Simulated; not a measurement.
# ZrTe4AgAuCs2, PBE: a self-consistent calculation at fixed positions

Program: an electronic-structure code (development build), plane waves with its own PAW datasets. The cell is a crystal's, with a point defect. It was generated, and needn't be a real material.

## Input

Lengths are in Å, energies in eV and positions fractional. Keys for the starting density, mixing and convergence are left out.

```yaml
crystal:
  lattice:
    - [6.205689, 0.087109, -0.077599]
    - [3.00136, -7.381348, -0.028183]
    - [0.077719, 0.009127, -6.465711]
  atoms:
    - { symbol: Zr, position: [0.95586, 0.023016, 0.991778] }
    - { symbol: Te, position: [0.122924, 0.220635, 0.259096] }
    - { symbol: Te, position: [0.85696, 0.782287, 0.228389] }
    - { symbol: Te, position: [0.365865, 0.768665, 0.7351] }
    - { symbol: Te, position: [0.659949, 0.201832, 0.737637] }
    - { symbol: Ag, position: [0.981804, 0.036003, 0.500804] }
    - { symbol: Au, position: [0.469469, 0.025821, 0.01809] }
    - { symbol: Cs, position: [0.502935, 0.490255, 0.281408] }
    - { symbol: Cs, position: [0.000992, 0.4772, 0.731886] }
kpoints:
  mp_grid: { grid: [3, 3, 3], shift: [0.5, 0.5, 0.5] }
magnetization:
  spin_polarized: false
scf:
  occupations: { method: cold, width: 0.1201 }
  lower_state_search: "off"
hamiltonian:
  pseudopotentials: { kind: paw }
  xc: pbe
basis:
  ecutwfc: 420
```

## Result

- Free energy: -64190.3131 eV per cell, -7132.2570 eV per atom (its zero depends on the PAW datasets)
- Energy extrapolated to zero smearing: -64190.3131 eV per cell
- Valence electrons: 132
- k-points at the start of the run: 14
- Spin: not polarised

Electrons near each atom are the smooth valence density's integral over a sphere (radii in Å: Zr 1.40, Te 1.40, Ag 1.40, Au 1.40, Cs 1.40). The spheres may overlap, only waves up to 11 Å⁻¹ are summed, and the values aren't ionic charges.

| Atom | Electrons |
|---|---|
| Zr 1 | 10.16 |
| Te 2 | 14.33 |
| Te 3 | 14.20 |
| Te 4 | 14.10 |
| Te 5 | 14.42 |
| Ag 6 | 18.29 |
| Au 7 | 17.87 |
| Cs 8 | 6.71 |
| Cs 9 | 6.71 |

Long-wave Fourier components of the smooth valence density, as its integral over the cell times exp(-iG·r), in electrons:

| h k l | d, Å | Re | Im |
|---|---|---|---|
| 0 1 0 | 7.423 | 41.9 | -9.14 |
| 0 0 1 | 6.464 | 6.22 | -1.15 |
| 1 0 0 | 5.780 | 11.5 | 3.92 |
| 1 1 0 | 5.668 | 11.2 | -2.39 |
| 0 1 -1 | 4.880 | 10.2 | 3.02 |
| 0 1 1 | 4.869 | 9.46 | 1.29 |
| 1 0 1 | 4.361 | -20.2 | -19.0 |
| 1 1 1 | 4.308 | -24.5 | 26.8 |
| 1 0 -1 | 4.259 | -19.0 | 17.9 |
| 1 1 -1 | 4.217 | -23.9 | -18.0 |
| 1 -1 0 | 3.921 | 6.63 | 8.53 |
| 1 2 0 | 3.817 | 6.49 | -1.16 |
| 0 2 0 | 3.711 | 0.67 | -14.4 |
| 1 -1 1 | 3.379 | -20.2 | -49.1 |

This state isn't known to be the ground state.
